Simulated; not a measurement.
# KAs4O6Br, a composed functional: a self-consistent calculation at fixed positions

Program: an electronic-structure code (development build), plane waves with its own PAW datasets. The cell is a slab in vacuum. It was generated, and needn't be a real material.

## Input

Lengths are in Å, energies in eV and positions fractional. Keys for the starting density, mixing and convergence are left out.

```yaml
crystal:
  lattice:
    - [5.269213, 0.0, 0.0]
    - [-2.535861, -4.641457, 0.0]
    - [0.0, 0.0, 24.58312765]
  atoms:
    - { symbol: K, position: [0.99902, 0.997276, 0.6542344] }
    - { symbol: As, position: [0.670333, 0.312884, 0.54644157] }
    - { symbol: As, position: [0.340258, 0.663954, 0.54923231] }
    - { symbol: As, position: [0.709434, 0.365037, 0.3832876] }
    - { symbol: As, position: [0.304966, 0.654327, 0.38180975] }
    - { symbol: O, position: [0.029973, 0.515901, 0.59213973] }
    - { symbol: O, position: [0.519303, 0.504543, 0.58874088] }
    - { symbol: O, position: [0.463319, 0.988648, 0.58723196] }
    - { symbol: O, position: [0.465363, 0.972305, 0.34576561] }
    - { symbol: O, position: [0.498982, 0.505648, 0.34885108] }
    - { symbol: O, position: [0.021954, 0.509075, 0.3484811] }
    - { symbol: Br, position: [0.026572, 0.98941, 0.46957184] }
kpoints:
  mp_grid: { grid: [4, 4, 1], shift: [0.0, 0.5, 0.0] }
magnetization:
  spin_polarized: false
scf:
  occupations: { method: fermi_dirac }
  lower_state_search: "off"
hamiltonian:
  pseudopotentials: { kind: paw }
  xc: { exchange: rpbe, correlation: vwn5 }
efield:
  axis: 3
  dipole_correction: true
basis:
  ecutwfc: 420
```

## Result

- Free energy: -27449.6006 eV per cell, -2287.4667 eV per atom (its zero depends on the PAW datasets)
- Energy extrapolated to zero smearing: -27449.5581 eV per cell
- Valence electrons: 112
- k-points at the start of the run: 8
- Spin: not polarised

Electrons near each atom are the smooth valence density's integral over a sphere (radii in Å: K 1.40, As 1.40, O 0.95, Br 1.40). The spheres may overlap, only waves up to 11 Å⁻¹ are summed, and the values aren't ionic charges.

| Atom | Electrons |
|---|---|
| K 1 | 7.77 |
| As 2 | 14.42 |
| As 3 | 15.13 |
| As 4 | 14.96 |
| As 5 | 16.42 |
| O 6 | 5.75 |
| O 7 | 5.78 |
| O 8 | 5.83 |
| O 9 | 5.74 |
| O 10 | 5.82 |
| O 11 | 6.16 |
| Br 12 | 6.07 |

Long-wave Fourier components of the smooth valence density, as its integral over the cell times exp(-iG·r), in electrons:

| h k l | d, Å | Re | Im |
|---|---|---|---|
| 0 0 1 | 24.583 | -87.7 | -10.4 |
| 0 0 2 | 12.292 | 31.5 | 7.70 |
| 0 0 3 | 8.194 | 20.6 | 10.8 |
| 0 0 4 | 6.146 | -41.4 | -34.5 |
| 0 0 5 | 4.917 | 29.8 | 47.6 |
| 0 1 0 | 4.641 | -25.0 | 3.16 |
| 1 0 0 | 4.624 | -18.6 | -3.70 |
| 0 1 1 | 4.561 | 21.8 | 10.5 |
| 0 1 -1 | 4.561 | 19.2 | -14.5 |
| 1 0 1 | 4.544 | 15.3 | 10.1 |
| 1 0 -1 | 4.544 | 16.9 | -4.94 |
| 1 -1 0 | 4.540 | -26.0 | -0.42 |
| 1 -1 1 | 4.465 | 21.6 | 12.0 |
| 1 -1 -1 | 4.465 | 21.5 | -10.9 |

This state isn't known to be the ground state.
